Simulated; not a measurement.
# Ta2O5, BLYP: a self-consistent calculation at fixed positions

Program: an electronic-structure code (development build), plane waves with its own PAW datasets. The cell matches entry 2102124 of the Crystallography Open Database, at 1.000 times its volume per atom.

## Input

Lengths are in Å, energies in eV and positions fractional. Keys for the starting density, mixing and convergence are left out.

```yaml
crystal:
  lattice:
    - [2.6126, 2.34955, 0.0]
    - [2.6126, -2.34955, 0.0]
    - [1.82822, 0.0, -5.56057]
  atoms:
    - { symbol: Ta, position: [0.2172, 0.2172, 0.7304] }
    - { symbol: Ta, position: [0.7828, 0.7828, 0.2696] }
    - { symbol: O, position: [0.353, 0.025, 0.066] }
    - { symbol: O, position: [0.975, 0.647, 0.934] }
    - { symbol: O, position: [0.771, 0.409, 0.677] }
    - { symbol: O, position: [0.591, 0.229, 0.323] }
    - { symbol: O, position: [0.201, 0.799, 0.5] }
kpoints:
  mp_grid: { grid: [5, 5, 3], shift: [0.5, 0.5, 0.5] }
magnetization:
  spin_polarized: false
scf:
  occupations: { method: fermi_dirac, width: 0.019 }
  lower_state_search: "off"
hamiltonian:
  pseudopotentials: { kind: paw }
  xc: blyp
basis:
  ecutwfc: 420
```

## Result

- Free energy: -22760.2263 eV per cell, -3251.4609 eV per atom (its zero depends on the PAW datasets)
- Energy extrapolated to zero smearing: -22760.2263 eV per cell
- Valence electrons: 56
- k-points at the start of the run: 24
- Spin: not polarised

Electrons near each atom are the smooth valence density's integral over a sphere (radii in Å: Ta 1.40, O 0.95). The spheres may overlap, only waves up to 11 Å⁻¹ are summed, and the values aren't ionic charges.

| Atom | Electrons |
|---|---|
| Ta 1 | 12.01 |
| Ta 2 | 12.01 |
| O 3 | 5.78 |
| O 4 | 5.78 |
| O 5 | 6.03 |
| O 6 | 6.03 |
| O 7 | 5.84 |

Long-wave Fourier components of the smooth valence density, as its integral over the cell times exp(-iG·r), in electrons:

| h k l | d, Å | Re | Im |
|---|---|---|---|
| 0 0 1 | 5.561 | -2.67 | 0.00 |
| 0 1 0 | 3.413 | 2.88 | 0.33 |
| 1 0 0 | 3.413 | 2.88 | -0.33 |
| 0 1 1 | 3.235 | 11.1 | -5.65 |
| 1 0 1 | 3.235 | 11.1 | 5.65 |
| 0 0 2 | 2.780 | -6.47 | 0.00 |
| 0 1 -1 | 2.665 | -6.41 | 7.71 |
| 1 0 -1 | 2.665 | -6.41 | -7.71 |
| 1 1 1 | 2.587 | -1.27 | 0.00 |
| 1 1 0 | 2.482 | -7.55 | 0.00 |
| 0 1 2 | 2.425 | -1.93 | 7.60 |
| 1 0 2 | 2.425 | -1.93 | -7.60 |
| 1 -1 0 | 2.350 | -2.05 | -14.4 |
| 1 1 2 | 2.229 | -3.65 | 0.00 |

This state isn't known to be the ground state.
